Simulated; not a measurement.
# ReAu, a composed functional: a self-consistent calculation at fixed positions

Program: an electronic-structure code (development build), plane waves with its own PAW datasets. The system is an isolated atom, molecule or cluster in a periodic box.

## Input

Lengths are in Å, energies in eV and positions fractional. Keys for the starting density, mixing and convergence are left out.

```yaml
crystal:
  lattice:
    - [8.128916, 0.0, 0.0]
    - [0.0, 11.620192, 0.0]
    - [0.0, 0.0, 10.98838]
  atoms:
    - { symbol: Re, position: [0.504817436, 0.340179806, 0.625000893], spin: 5.0 }
    - { symbol: Au, position: [0.495182564, 0.659820194, 0.374999107], spin: 1.0 }
kpoints:
  mp_grid: { grid: [1, 1, 1], shift: [0, 0, 0] }
magnetization:
  spin_polarized: true
scf:
  occupations: { method: fermi_dirac }
hamiltonian:
  pseudopotentials: { kind: paw }
  xc: { exchange: pbe, correlation: pbe, exx: { coeff: 0.201 } }
basis:
  ecutwfc: 420
```

## Result

- Free energy: -24006.3519 eV per cell, -12003.1760 eV per atom (its zero depends on the PAW datasets)
- Valence electrons: 34
- k-points at the start of the run: 1
- Spin: collinear
- Total spin moment of the cell: about 6.0 μB

Electrons near each atom are the smooth valence density's integral over a sphere (radii in Å: Re 1.40, Au 1.40). The spheres may overlap, only waves up to 11 Å⁻¹ are summed, and the values aren't ionic charges. The spin moments are the program's own, from other spheres that don't overlap.

| Atom | Electrons | Spin moment, μB |
|---|---|---|
| Re 1 | 12.91 | 5.06 |
| Au 2 | 17.59 | 0.74 |

Long-wave Fourier components of the smooth valence density, as its integral over the cell times exp(-iG·r), in electrons:

| h k l | d, Å | Re | Im |
|---|---|---|---|
| 0 1 0 | 11.620 | -17.5 | 3.57 |
| 0 0 1 | 10.988 | -22.9 | -2.99 |
| 1 0 0 | 8.129 | -31.2 | -0.13 |
| 0 1 1 | 7.984 | 30.4 | -0.92 |
| 0 1 -1 | 7.984 | -6.72 | -4.15 |
| 1 1 0 | 6.661 | 16.9 | -3.49 |
| 1 -1 0 | 6.661 | 15.4 | 3.63 |
| 1 0 1 | 6.535 | 20.5 | 3.07 |
| 1 0 -1 | 6.535 | 21.8 | -2.89 |
| 0 2 0 | 5.810 | -12.2 | -3.82 |
| 1 1 1 | 5.696 | -28.3 | 0.78 |
| 1 1 -1 | 5.696 | 5.37 | 4.14 |
| 1 -1 1 | 5.696 | 7.07 | -4.08 |
| 1 -1 -1 | 5.696 | -27.9 | -1.03 |

This state isn't known to be the ground state.
